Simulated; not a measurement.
# HoSrFe2O5, PBE: a self-consistent calculation at fixed positions

Program: an electronic-structure code (development build), plane waves with its own PAW datasets. The cell is a known structure type with other elements put in, then strained and with its atoms displaced. It was generated, and needn't be a real material.

## Input

Lengths are in Å, energies in eV and positions fractional. Keys for the starting density, mixing and convergence are left out.

```yaml
crystal:
  lattice:
    - [3.9508, -0.035114, -0.023143]
    - [-0.035073, 3.915385, 0.008117]
    - [-0.044583, 0.015656, 7.059937]
  atoms:
    - { symbol: Ho, position: [0.000199, 0.984846, 0.502294] }
    - { symbol: Sr, position: [0.005469, 0.998099, 0.006302] }
    - { symbol: Fe, position: [0.490054, 0.496697, 0.264254] }
    - { symbol: Fe, position: [0.50138, 0.507857, 0.732509] }
    - { symbol: O, position: [0.499975, 0.498303, 0.002282] }
    - { symbol: O, position: [0.507837, 0.005583, 0.319344] }
    - { symbol: O, position: [0.497706, 0.997509, 0.678193] }
    - { symbol: O, position: [0.995256, 0.49499, 0.310367] }
    - { symbol: O, position: [0.001678, 0.503419, 0.686621] }
kpoints:
  mp_grid: { grid: [5, 5, 3], shift: [0.0, 0.0, 0.0] }
magnetization:
  spin_polarized: false
scf:
  occupations: { method: fermi_dirac }
  lower_state_search: "off"
hamiltonian:
  pseudopotentials: { kind: paw }
  xc: pbe
basis:
  ecutwfc: 420
```

## Result

- Free energy: -26663.9679 eV per cell, -2962.6631 eV per atom (its zero depends on the PAW datasets)
- Energy extrapolated to zero smearing: -26663.5239 eV per cell
- Valence electrons: 93
- k-points at the start of the run: 38
- Spin: not polarised

Electrons near each atom are the smooth valence density's integral over a sphere (radii in Å: Ho 1.40, Sr 1.40, Fe 1.40, O 0.95). The spheres may overlap, only waves up to 11 Å⁻¹ are summed, and the values aren't ionic charges.

| Atom | Electrons |
|---|---|
| Ho 1 | 19.12 |
| Sr 2 | 7.99 |
| Fe 3 | 16.33 |
| Fe 4 | 16.23 |
| O 5 | 5.67 |
| O 6 | 5.67 |
| O 7 | 5.67 |
| O 8 | 5.66 |
| O 9 | 5.67 |

Long-wave Fourier components of the smooth valence density, as its integral over the cell times exp(-iG·r), in electrons:

| h k l | d, Å | Re | Im |
|---|---|---|---|
| 0 0 1 | 7.059 | -17.2 | -0.25 |
| 1 0 0 | 3.950 | -8.92 | -0.65 |
| 0 1 0 | 3.915 | -9.03 | 1.74 |
| 0 0 2 | 3.530 | -12.0 | -1.74 |
| 1 0 -1 | 3.465 | -11.0 | -0.28 |
| 0 1 1 | 3.430 | -13.6 | -1.28 |
| 1 0 1 | 3.429 | -11.8 | -0.16 |
| 0 1 -1 | 3.418 | -11.0 | -1.48 |
| 1 -1 0 | 2.806 | 26.0 | -0.56 |
| 1 1 0 | 2.756 | 25.7 | 1.53 |
| 1 0 -2 | 2.648 | 32.3 | 0.41 |
| 0 1 2 | 2.627 | 33.7 | 0.87 |
| 1 -1 -1 | 2.618 | 0.10 | 0.86 |
| 1 0 2 | 2.616 | 31.7 | 0.11 |

This state isn't known to be the ground state.
